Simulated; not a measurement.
# Cs4O4Au4Si, r2SCAN: a self-consistent calculation at fixed positions

Program: an electronic-structure code (development build), plane waves with its own PAW datasets. The cell is a crystal's, with a point defect. It was generated, and needn't be a real material.

## Input

Lengths are in Å, energies in eV and positions fractional. Keys for the starting density, mixing and convergence are left out.

```yaml
crystal:
  lattice:
    - [-0.017454, -0.044653, 6.130455]
    - [5.100143, -5.081171, 3.087622]
    - [5.199577, 5.163151, -3.116363]
  atoms:
    - { symbol: Cs, position: [0.742023, 0.18945, 0.175911] }
    - { symbol: Cs, position: [0.063918, 0.188944, 0.818208] }
    - { symbol: Cs, position: [0.742499, 0.817809, 0.817885] }
    - { symbol: Cs, position: [0.44175, 0.810082, 0.187154] }
    - { symbol: O, position: [0.238819, 0.18758, 0.188218] }
    - { symbol: O, position: [0.571233, 0.186971, 0.811054] }
    - { symbol: O, position: [0.249979, 0.812456, 0.818609] }
    - { symbol: O, position: [0.934579, 0.809556, 0.189319] }
    - { symbol: Au, position: [0.389586, 0.20812, 0.493887] }
    - { symbol: Au, position: [0.395558, 0.50127, 0.790744] }
    - { symbol: Au, position: [0.100283, 0.781374, 0.489194] }
    - { symbol: Au, position: [0.10008, 0.506496, 0.204674] }
    - { symbol: Si, position: [0.391278, 0.537612, 0.538455] }
kpoints:
  mp_grid: { grid: [4, 3, 3], shift: [0.5, 0.0, 0.5] }
magnetization:
  spin_polarized: false
scf:
  occupations: { method: gaussian, width: 0.2973 }
  lower_state_search: "off"
hamiltonian:
  pseudopotentials: { kind: paw }
  xc: r2scan
total_charge: -2
basis:
  ecutwfc: 500
```

## Result

- Free energy: -78286.3677 eV per cell, -6022.0283 eV per atom (its zero depends on the PAW datasets)
- Energy extrapolated to zero smearing: -78286.2039 eV per cell
- Valence electrons: 142
- k-points at the start of the run: 18
- Spin: not polarised

Electrons near each atom are the smooth valence density's integral over a sphere (radii in Å: Cs 1.40, O 0.95, Au 1.40, Si 1.40). The spheres may overlap, only waves up to 11 Å⁻¹ are summed, and the values aren't ionic charges.

| Atom | Electrons |
|---|---|
| Cs 1 | 6.77 |
| Cs 2 | 6.77 |
| Cs 3 | 6.78 |
| Cs 4 | 6.78 |
| O 5 | 5.57 |
| O 6 | 5.57 |
| O 7 | 5.56 |
| O 8 | 5.60 |
| Au 9 | 17.85 |
| Au 10 | 18.11 |
| Au 11 | 18.21 |
| Au 12 | 17.87 |
| Si 13 | 4.99 |

Long-wave Fourier components of the smooth valence density, as its integral over the cell times exp(-iG·r), in electrons:

| h k l | d, Å | Re | Im |
|---|---|---|---|
| 0 0 1 | 7.305 | -7.60 | -0.94 |
| 0 1 0 | 7.189 | -10.1 | 1.84 |
| 1 1 -1 | 5.288 | -1.77 | -40.9 |
| 1 0 -1 | 5.280 | 2.49 | 42.1 |
| 1 1 0 | 5.255 | 1.22 | 40.0 |
| 1 0 0 | 5.221 | -1.43 | -39.6 |
| 0 1 1 | 5.149 | -4.95 | -1.54 |
| 0 1 -1 | 5.099 | -7.28 | -0.02 |
| 1 0 -2 | 3.713 | -1.98 | 7.76 |
| 1 1 -2 | 3.706 | 0.80 | -9.21 |
| 1 1 1 | 3.672 | 0.39 | 9.56 |
| 1 2 -1 | 3.667 | 3.80 | -10.6 |
| 1 2 0 | 3.665 | -4.82 | 8.40 |
| 1 -1 -1 | 3.660 | 1.04 | 8.97 |

This state isn't known to be the ground state.
